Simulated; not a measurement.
# Sc2P2O8, a composed functional: a self-consistent calculation at fixed positions

Program: an electronic-structure code (development build), plane waves with its own PAW datasets. The cell matches entry 1530428 of the Crystallography Open Database, at 1.005 times its volume per atom.

## Input

Lengths are in Å, energies in eV and positions fractional. Keys for the starting density, mixing and convergence are left out.

```yaml
crystal:
  lattice:
    - [-3.29272489, 3.29272489, 2.90054302]
    - [3.29272489, -3.29272489, 2.90054302]
    - [3.29272489, 3.29272489, -2.90054302]
  atoms:
    - { symbol: Sc, position: [0.875, 0.125, 0.75] }
    - { symbol: Sc, position: [0.125, 0.875, 0.25] }
    - { symbol: P, position: [0.625, 0.375, 0.25] }
    - { symbol: P, position: [0.375, 0.625, 0.75] }
    - { symbol: O, position: [0.6376, 0.2071, 0.4305] }
    - { symbol: O, position: [0.2071, 0.2766, 0.5695] }
    - { symbol: O, position: [0.2766, 0.2071, 0.0695] }
    - { symbol: O, position: [0.2071, 0.6376, 0.9305] }
    - { symbol: O, position: [0.3624, 0.7929, 0.5695] }
    - { symbol: O, position: [0.7929, 0.3624, 0.0695] }
    - { symbol: O, position: [0.7234, 0.7929, 0.9305] }
    - { symbol: O, position: [0.7929, 0.7234, 0.4305] }
kpoints:
  mp_grid: { grid: [4, 4, 4], shift: [0.0, 0.0, 0.0] }
magnetization:
  spin_polarized: false
scf:
  occupations: { method: fermi_dirac }
  lower_state_search: "off"
hamiltonian:
  pseudopotentials: { kind: paw }
  xc: { exchange: { b88: 0.88, rpbe: 0.12 }, correlation: pbesol }
basis:
  ecutwfc: 420
```

## Result

- Free energy: -10385.8551 eV per cell, -865.4879 eV per atom (its zero depends on the PAW datasets)
- Energy extrapolated to zero smearing: -10385.8551 eV per cell
- Valence electrons: 80
- k-points at the start of the run: 13
- Spin: not polarised

Electrons near each atom are the smooth valence density's integral over a sphere (radii in Å: Sc 1.40, P 1.39, O 0.95). The spheres may overlap, only waves up to 11 Å⁻¹ are summed, and the values aren't ionic charges.

| Atom | Electrons |
|---|---|
| Sc 1 | 9.76 |
| Sc 2 | 9.76 |
| P 3 | 9.86 |
| P 4 | 9.86 |
| O 5 | 5.95 |
| O 6 | 5.95 |
| O 7 | 5.95 |
| O 8 | 5.95 |
| O 9 | 5.95 |
| O 10 | 5.95 |
| O 11 | 5.95 |
| O 12 | 5.95 |

Long-wave Fourier components of the smooth valence density, as its integral over the cell times exp(-iG·r), in electrons:

| h k l | d, Å | Re | Im |
|---|---|---|---|
| 0 1 0 | 4.353 | 4.39 | 0.00 |
| 0 1 -1 | 4.353 | -4.39 | 0.00 |
| 1 0 0 | 4.353 | 4.39 | 0.00 |
| 1 0 -1 | 4.353 | 4.39 | 0.00 |
| 1 -1 1 | 3.293 | -23.8 | 0.00 |
| 1 -1 -1 | 3.293 | 23.8 | 0.00 |
| 0 1 1 | 2.626 | -3.19 | 0.00 |
| 0 1 -2 | 2.626 | 3.19 | 0.00 |
| 1 0 1 | 2.626 | 3.19 | 0.00 |
| 1 0 -2 | 2.626 | 3.19 | 0.00 |
| 1 -2 0 | 2.626 | 3.19 | 0.00 |
| 1 -2 1 | 2.626 | 3.19 | 0.00 |
| 2 -1 0 | 2.626 | 3.19 | 0.00 |
| 2 -1 -1 | 2.626 | -3.19 | 0.00 |

This state isn't known to be the ground state.
